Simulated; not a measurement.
# BaNbO3, a composed functional: a self-consistent calculation at fixed positions

Program: an electronic-structure code (development build), plane waves with its own PAW datasets. The cell is a known structure type with other elements put in, at an estimated volume. It was generated, and needn't be a real material.

## Input

Lengths are in Å, energies in eV and positions fractional. Keys for the starting density, mixing and convergence are left out.

```yaml
crystal:
  lattice:
    - [4.08075977, 0.0, 0.0]
    - [0.01032315, 4.08074965, 0.0]
    - [0.01032315, 0.01030292, 4.08072942]
  atoms:
    - { symbol: Ba, position: [0.0, 0.0, 0.0] }
    - { symbol: Nb, position: [0.487, 0.487, 0.487], spin: 1.0 }
    - { symbol: O, position: [0.5092, 0.5092, 0.0189] }
    - { symbol: O, position: [0.0189, 0.5092, 0.5092] }
    - { symbol: O, position: [0.5092, 0.0189, 0.5092] }
kpoints:
  mp_grid: { grid: [3, 3, 3], shift: [0, 0, 0] }
magnetization:
  spin_polarized: true
scf:
  occupations: { method: fermi_dirac }
hamiltonian:
  pseudopotentials: { kind: paw }
  xc:
    exchange: pbe
    correlation: pbe
    exx: { coeff: 0.148, omega: 0.125 }
basis:
  ecutwfc: 420
```

## Result

The hybrid ran on the mesh above. Its free energy and density were then corrected to a 5×5×5 mesh, by adding the change that a PBE run showed between the two meshes.

- Free energy: -12214.1590 eV per cell, -2442.8318 eV per atom (its zero depends on the PAW datasets)
- Valence electrons: 41
- k-points at the start of the run: 6
- Spin: collinear
- Total spin moment of the cell: about 0.3 μB

Electrons near each atom are the smooth valence density's integral over a sphere (radii in Å: Ba 1.40, Nb 1.40, O 0.95). The spheres may overlap, only waves up to 11 Å⁻¹ are summed, and the values aren't ionic charges. The spin moments are the program's own, from other spheres that don't overlap.

| Atom | Electrons | Spin moment, μB |
|---|---|---|
| Ba 1 | 7.41 | 0.00 |
| Nb 2 | 12.10 | 0.13 |
| O 3 | 5.78 | 0.01 |
| O 4 | 5.78 | 0.01 |
| O 5 | 5.78 | 0.01 |

Long-wave Fourier components of the smooth valence density, as the integral over the cell of the density times exp(-iG·r), in electrons:

| h k l | d, Å | Re | Im |
|---|---|---|---|
| 0 1 0 | 4.081 | -8.59 | -0.73 |
| 0 0 1 | 4.081 | -8.59 | -0.73 |
| 1 0 0 | 4.081 | -8.59 | -0.73 |
| 0 1 1 | 2.889 | 5.20 | 2.12 |
| 1 0 1 | 2.889 | 5.20 | 2.12 |
| 1 1 0 | 2.889 | 5.20 | 2.12 |
| 0 1 -1 | 2.882 | 5.19 | 0.00 |
| 1 0 -1 | 2.882 | 5.19 | 0.00 |
| 1 -1 0 | 2.882 | 5.19 | 0.00 |
| 1 1 1 | 2.362 | 8.01 | -3.85 |
| 1 1 -1 | 2.354 | 8.08 | -1.29 |
| 1 -1 1 | 2.354 | 8.08 | -1.29 |
| 1 -1 -1 | 2.354 | 8.08 | 1.29 |
| 0 2 0 | 2.040 | 14.1 | -0.85 |

This state isn't known to be the ground state. The atoms' spin moments are those before the correction to the finer mesh.
